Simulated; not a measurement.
# F11NaZr2Ag, r2SCAN: a self-consistent calculation at fixed positions

Program: an electronic-structure code (development build), plane waves with its own PAW datasets. The cell is strained, with displaced atoms. It was generated, and needn't be a real material.

## Input

Lengths are in Å, energies in eV and positions fractional. Keys for the starting density, mixing and convergence are left out.

```yaml
crystal:
  lattice:
    - [7.978098, 0.035685, 0.000547]
    - [-0.645475, 5.786201, 0.036148]
    - [-2.199712, -1.90361, 5.13008]
  atoms:
    - { symbol: F, position: [0.342311, 0.714924, 0.59162] }
    - { symbol: F, position: [0.619088, 0.249365, 0.390849] }
    - { symbol: F, position: [0.027998, 0.357439, 0.372167] }
    - { symbol: F, position: [0.994735, 0.707127, 0.685914] }
    - { symbol: Na, position: [0.017403, 0.067192, 0.030316] }
    - { symbol: F, position: [0.489288, 0.515875, 0.99756] }
    - { symbol: F, position: [0.306109, 0.225169, 0.544786] }
    - { symbol: F, position: [0.699877, 0.80546, 0.492345] }
    - { symbol: Zr, position: [0.215153, 0.498201, 0.7555] }
    - { symbol: Zr, position: [0.780318, 0.499475, 0.262941] }
    - { symbol: F, position: [0.087361, 0.253305, 0.823424] }
    - { symbol: F, position: [0.900502, 0.754225, 0.164408] }
    - { symbol: F, position: [0.702794, 0.186421, 0.961911] }
    - { symbol: F, position: [0.277122, 0.834554, 0.031565] }
    - { symbol: Ag, position: [0.509504, 0.015621, 0.523684] }
kpoints:
  mp_grid: { grid: [3, 4, 4], shift: [0.0, 0.0, 0.0] }
magnetization:
  spin_polarized: false
scf:
  occupations: { method: fermi_dirac, width: 0.0575 }
  lower_state_search: "off"
hamiltonian:
  pseudopotentials: { kind: paw }
  xc: r2scan
basis:
  ecutwfc: 500
```

## Result

- Free energy: -26406.2132 eV per cell, -1760.4142 eV per atom (its zero depends on the PAW datasets)
- Energy extrapolated to zero smearing: -26406.1736 eV per cell
- Valence electrons: 129
- k-points at the start of the run: 26
- Spin: not polarised

Electrons near each atom are the smooth valence density's integral over a sphere (radii in Å: F 0.96, Na 1.40, Zr 1.40, Ag 1.40). The spheres may overlap, only waves up to 11 Å⁻¹ are summed, and the values aren't ionic charges.

| Atom | Electrons |
|---|---|
| F 1 | 6.70 |
| F 2 | 6.71 |
| F 3 | 6.81 |
| F 4 | 6.74 |
| Na 5 | 8.41 |
| F 6 | 6.75 |
| F 7 | 6.74 |
| F 8 | 6.71 |
| Zr 9 | 10.36 |
| Zr 10 | 9.84 |
| F 11 | 6.81 |
| F 12 | 6.72 |
| F 13 | 6.75 |
| F 14 | 6.74 |
| Ag 15 | 17.88 |

Long-wave Fourier components of the smooth valence density, as its integral over the cell times exp(-iG·r), in electrons:

| h k l | d, Å | Re | Im |
|---|---|---|---|
| 1 0 0 | 7.192 | -3.43 | -2.12 |
| 0 1 0 | 5.443 | 1.13 | -3.75 |
| 1 0 -1 | 5.397 | -4.19 | 0.05 |
| 0 0 1 | 5.142 | -13.5 | 3.87 |
| 1 -1 0 | 4.932 | -13.6 | 1.77 |
| 0 1 -1 | 4.601 | -6.00 | -1.11 |
| 1 1 -1 | 4.236 | 54.5 | -5.10 |
| 1 1 0 | 3.921 | -10.9 | 3.84 |
| 2 0 -1 | 3.793 | -11.0 | 0.43 |
| 2 0 0 | 3.596 | 8.47 | -5.50 |
| 1 -1 1 | 3.594 | 0.61 | -1.39 |
| 1 0 1 | 3.536 | 42.3 | -2.42 |
| 1 -1 -1 | 3.526 | 34.3 | 2.05 |
| 2 -1 0 | 3.388 | 36.5 | 1.90 |

This state isn't known to be the ground state.
